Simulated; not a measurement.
# CaIr2O6, r2SCAN: a self-consistent calculation at fixed positions

Program: an electronic-structure code (development build), plane waves with its own PAW datasets. The cell is a crystal's, with a point defect. It was generated, and needn't be a real material.

## Input

Lengths are in Å, energies in eV and positions fractional. Keys for the starting density, mixing and convergence are left out.

```yaml
crystal:
  lattice:
    - [3.220305, 0.027346, 0.006735]
    - [1.567067, -5.046259, -0.008556]
    - [-0.015673, -0.017611, -7.104259]
  atoms:
    - { symbol: Ca, position: [0.249606, 0.512756, 0.758059] }
    - { symbol: Ir, position: [0.9618, 0.998791, 0.997227] }
    - { symbol: Ir, position: [0.019609, 0.988391, 0.493739] }
    - { symbol: O, position: [0.9106, 0.160715, 0.748495] }
    - { symbol: O, position: [0.03612, 0.86108, 0.250151] }
    - { symbol: O, position: [0.631039, 0.760646, 0.938579] }
    - { symbol: O, position: [0.370176, 0.249426, 0.432719] }
    - { symbol: O, position: [0.398219, 0.25951, 0.039954] }
    - { symbol: O, position: [0.613354, 0.757627, 0.551169] }
kpoints:
  mp_grid: { grid: [6, 4, 3], shift: [0.5, 0.0, 0.5] }
magnetization:
  spin_polarized: false
scf:
  occupations: { method: cold, width: 0.0424 }
  lower_state_search: "off"
hamiltonian:
  pseudopotentials: { kind: paw }
  xc: r2scan
basis:
  ecutwfc: 500
```

## Result

- Free energy: -29125.3854 eV per cell, -3236.1539 eV per atom (its zero depends on the PAW datasets)
- Energy extrapolated to zero smearing: -29125.3852 eV per cell
- Valence electrons: 80
- k-points at the start of the run: 36
- Spin: not polarised

Electrons near each atom are the smooth valence density's integral over a sphere (radii in Å: Ca 1.40, Ir 1.40, O 0.95). The spheres may overlap, only waves up to 11 Å⁻¹ are summed, and the values aren't ionic charges.

| Atom | Electrons |
|---|---|
| Ca 1 | 8.56 |
| Ir 2 | 16.40 |
| Ir 3 | 16.33 |
| O 4 | 5.77 |
| O 5 | 5.70 |
| O 6 | 5.69 |
| O 7 | 5.52 |
| O 8 | 5.59 |
| O 9 | 5.66 |

Long-wave Fourier components of the smooth valence density, as its integral over the cell times exp(-iG·r), in electrons:

| h k l | d, Å | Re | Im |
|---|---|---|---|
| 0 0 1 | 7.104 | 0.58 | 8.45 |
| 0 1 0 | 5.059 | 26.0 | 1.20 |
| 0 1 1 | 4.130 | 0.18 | -8.50 |
| 0 1 -1 | 4.112 | -1.31 | 6.20 |
| 0 0 2 | 3.552 | 21.1 | 3.61 |
| 1 0 0 | 3.083 | 14.5 | -2.91 |
| 1 1 0 | 3.053 | 15.2 | 9.06 |
| 0 1 2 | 2.914 | 19.9 | 1.36 |
| 0 1 -2 | 2.901 | 18.7 | -0.04 |
| 1 0 -1 | 2.834 | 1.43 | 4.41 |
| 1 0 1 | 2.823 | -2.46 | 2.88 |
| 1 1 -1 | 2.808 | -3.07 | 3.89 |
| 1 1 1 | 2.803 | 3.07 | 4.58 |
| 0 2 0 | 2.530 | 2.88 | 2.11 |

This state isn't known to be the ground state.
